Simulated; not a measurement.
# Ba3Sb4Cd2, RPBE: a self-consistent calculation at fixed positions

Program: an electronic-structure code (development build), plane waves with its own PAW datasets. The cell is a crystal's, with a point defect. It was generated, and needn't be a real material.

## Input

Lengths are in Å, energies in eV and positions fractional. Keys for the starting density, mixing and convergence are left out.

```yaml
crystal:
  lattice:
    - [0.005832, 4.849132, -0.001613]
    - [8.673055, -2.413881, 0.276996]
    - [2.605942, 0.005838, -7.084588]
  atoms:
    - { symbol: Ba, position: [0.148416, 0.283398, 0.41486] }
    - { symbol: Ba, position: [0.859219, 0.720622, 0.592726] }
    - { symbol: Sb, position: [0.004535, 0.0001, 0.001542] }
    - { symbol: Cd, position: [0.338677, 0.664484, 0.975122] }
    - { symbol: Cd, position: [0.673692, 0.345673, 0.032357] }
    - { symbol: Sb, position: [0.199751, 0.415552, 0.80333] }
    - { symbol: Sb, position: [0.800235, 0.585341, 0.195982] }
    - { symbol: Ba, position: [0.495467, 0.992942, 0.682244] }
    - { symbol: Sb, position: [0.487466, 0.997187, 0.316154] }
kpoints:
  mp_grid: { grid: [4, 3, 3], shift: [0.0, 0.5, 0.5] }
magnetization:
  spin_polarized: false
scf:
  occupations: { method: fermi_dirac }
  lower_state_search: "off"
hamiltonian:
  pseudopotentials: { kind: paw }
  xc: rpbe
basis:
  ecutwfc: 420
```

## Result

- Free energy: -60377.1475 eV per cell, -6708.5719 eV per atom (its zero depends on the PAW datasets)
- Energy extrapolated to zero smearing: -60377.0874 eV per cell
- Valence electrons: 130
- k-points at the start of the run: 19
- Spin: not polarised

Electrons near each atom are the smooth valence density's integral over a sphere (radii in Å: Ba 1.40, Sb 1.40, Cd 1.40). The spheres may overlap, only waves up to 11 Å⁻¹ are summed, and the values aren't ionic charges.

| Atom | Electrons |
|---|---|
| Ba 1 | 7.40 |
| Ba 2 | 7.40 |
| Sb 3 | 12.93 |
| Cd 4 | 18.81 |
| Cd 5 | 18.74 |
| Sb 6 | 13.14 |
| Sb 7 | 13.17 |
| Ba 8 | 7.59 |
| Sb 9 | 13.17 |

Long-wave Fourier components of the smooth valence density, as its integral over the cell times exp(-iG·r), in electrons:

| h k l | d, Å | Re | Im |
|---|---|---|---|
| 0 1 0 | 8.238 | -11.3 | 1.43 |
| 0 0 1 | 7.164 | 36.4 | -5.72 |
| 0 1 1 | 6.518 | -20.4 | -3.92 |
| 0 1 -1 | 4.719 | -17.9 | 5.46 |
| 1 0 0 | 4.654 | -7.89 | -1.03 |
| 1 -1 0 | 4.649 | -8.65 | -0.87 |
| 0 2 1 | 4.186 | -8.13 | -5.48 |
| 0 2 0 | 4.119 | 15.2 | 1.93 |
| 1 0 1 | 4.074 | 18.6 | 6.43 |
| 1 -1 -1 | 4.067 | 20.7 | -5.46 |
| 1 0 -1 | 3.752 | -20.1 | -4.66 |
| 1 -1 1 | 3.752 | -22.2 | 5.61 |
| 0 1 2 | 3.745 | 4.26 | 5.34 |
| 1 1 0 | 3.639 | 1.78 | -3.53 |

This state isn't known to be the ground state.
